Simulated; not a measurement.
# Nd2N2Br2, PBE +U: a self-consistent calculation at fixed positions

Program: an electronic-structure code (development build), plane waves with its own PAW datasets. The cell is a known structure type with other elements put in, at an estimated volume. It was generated, and needn't be a real material.

## Input

Lengths are in Å, energies in eV and positions fractional. Keys for the starting density, mixing and convergence are left out.

```yaml
crystal:
  lattice:
    - [4.33556143, 0.0, 0.0]
    - [0.0, 3.69742716, 0.0]
    - [0.0, 0.0, 9.19885368]
  atoms:
    - { symbol: Nd, position: [0.0, 0.5, 0.08], spin: 3.0 }
    - { symbol: Nd, position: [0.5, 0.0, 0.92], spin: 3.0 }
    - { symbol: "N", position: [0.0, 0.0, 0.95] }
    - { symbol: "N", position: [0.5, 0.5, 0.05] }
    - { symbol: Br, position: [0.0, 0.0, 0.33] }
    - { symbol: Br, position: [0.5, 0.5, 0.67] }
kpoints:
  mp_grid: { grid: [4, 5, 2], shift: [0.0, 0.5, 0.0] }
magnetization:
  spin_polarized: true
scf:
  occupations: { method: fermi_dirac, width: 0.0619 }
hamiltonian:
  pseudopotentials: { kind: paw }
  xc: pbe
  hubbard:
    projectors: all-electron-ortho-atomic
    sites: [{ species: Nd, l: f, u_eff: 3.66 }]
basis:
  ecutwfc: 420
```

## Result

- Free energy: -20998.9033 eV per cell, -3499.8172 eV per atom (its zero depends on the PAW datasets)
- Energy extrapolated to zero smearing: -20998.8748 eV per cell
- Valence electrons: 52
- k-points at the start of the run: 22 (the crystal's symmetry wasn't imposed)
- Spin: collinear
- Total spin moment of the cell: about 4.4 μB

Electrons near each atom are the smooth valence density's integral over a sphere (radii in Å: Nd 1.40, N 1.02, Br 1.40). The spheres may overlap, only waves up to 11 Å⁻¹ are summed, and the values aren't ionic charges. The spin moments are the program's own, from other spheres that don't overlap.

| Atom | Electrons | Spin moment, μB |
|---|---|---|
| Nd 1 | 11.99 | 2.57 |
| Nd 2 | 11.99 | 2.57 |
| N 3 | 5.01 | -0.30 |
| N 4 | 5.01 | -0.30 |
| Br 5 | 6.02 | -0.18 |
| Br 6 | 6.02 | -0.18 |

Long-wave Fourier components of the smooth valence density, as its integral over the cell times exp(-iG·r), in electrons:

| h k l | d, Å | Re | Im |
|---|---|---|---|
| 0 0 1 | 9.199 | 25.1 | 0.00 |
| 0 0 2 | 4.599 | 12.3 | 0.00 |
| 1 0 1 | 3.922 | 0.00 | -13.0 |
| 1 0 -1 | 3.922 | 0.00 | 13.0 |
| 0 1 1 | 3.431 | 0.00 | 3.38 |
| 0 1 -1 | 3.431 | 0.00 | -3.38 |
| 1 0 2 | 3.155 | 0.00 | -2.35 |
| 1 0 -2 | 3.155 | 0.00 | 2.35 |
| 0 0 3 | 3.066 | 11.0 | 0.00 |
| 0 1 2 | 2.882 | 0.00 | 18.8 |
| 0 1 -2 | 2.882 | 0.00 | -18.8 |
| 1 1 0 | 2.813 | -0.32 | 0.00 |
| 1 -1 0 | 2.813 | -0.32 | 0.00 |
| 1 1 1 | 2.690 | -5.92 | 0.02 |

This state isn't known to be the ground state. An open f shell has many self-consistent states, and a run often ends in a higher one.
